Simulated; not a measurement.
# As2Mn2Yb, PBE: a self-consistent calculation at fixed positions

Program: an electronic-structure code (development build), plane waves with its own PAW datasets. The cell is strained, with displaced atoms. It was generated, and needn't be a real material.

## Input

Lengths are in Å, energies in eV and positions fractional. Keys for the starting density, mixing and convergence are left out.

```yaml
crystal:
  lattice:
    - [2.231994, 3.786227, -0.049413]
    - [-2.10534, 3.713103, 0.008625]
    - [-0.095641, -0.038806, 7.047352]
  atoms:
    - { symbol: As, position: [0.337968, 0.360699, 0.288293] }
    - { symbol: As, position: [0.644612, 0.683602, 0.737413] }
    - { symbol: Mn, position: [0.348076, 0.325089, 0.627734] }
    - { symbol: Mn, position: [0.656086, 0.650976, 0.37627] }
    - { symbol: Yb, position: [0.998235, 0.985506, 0.973518] }
kpoints:
  mp_grid: { grid: [5, 5, 3], shift: [0.0, 0.0, 0.0] }
magnetization:
  spin_polarized: true
scf:
  occupations: { method: gaussian, width: 0.0918 }
hamiltonian:
  pseudopotentials: { kind: paw }
  xc: pbe
basis:
  ecutwfc: 420
```

## Result

- Free energy: -31307.2141 eV per cell, -6261.4428 eV per atom (its zero depends on the PAW datasets)
- Energy extrapolated to zero smearing: -31307.2120 eV per cell
- Valence electrons: 84
- k-points at the start of the run: 38
- Spin: collinear
- Total spin moment of the cell: about 0.1 μB

Electrons near each atom are the smooth valence density's integral over a sphere (radii in Å: As 1.40, Mn 1.40, Yb 1.40). The spheres may overlap, only waves up to 11 Å⁻¹ are summed, and the values aren't ionic charges. The spin moments are the program's own, from other spheres that don't overlap.

| Atom | Electrons | Spin moment, μB |
|---|---|---|
| As 1 | 14.26 | -0.01 |
| As 2 | 14.26 | 0.00 |
| Mn 3 | 14.23 | -3.51 |
| Mn 4 | 14.17 | 3.58 |
| Yb 5 | 21.96 | -0.04 |

Long-wave Fourier components of the smooth valence density, as its integral over the cell times exp(-iG·r), in electrons:

| h k l | d, Å | Re | Im |
|---|---|---|---|
| 0 0 1 | 7.045 | -2.22 | 4.25 |
| 1 0 0 | 3.808 | -7.98 | -0.36 |
| 1 1 0 | 3.748 | -0.21 | 2.08 |
| 0 1 0 | 3.699 | -5.70 | 2.43 |
| 0 0 2 | 3.523 | -4.10 | 9.30 |
| 1 0 -1 | 3.391 | 32.7 | -0.05 |
| 1 1 -1 | 3.323 | 19.6 | 0.48 |
| 1 0 1 | 3.311 | 23.1 | 2.93 |
| 0 1 1 | 3.299 | 22.2 | 9.31 |
| 1 1 1 | 3.295 | 29.3 | 0.76 |
| 0 1 -1 | 3.251 | 31.5 | -2.89 |
| 1 0 -2 | 2.624 | 35.1 | -3.50 |
| 1 1 -2 | 2.580 | 9.57 | -3.99 |
| 0 1 2 | 2.574 | 11.0 | 1.23 |

This state isn't known to be the ground state.
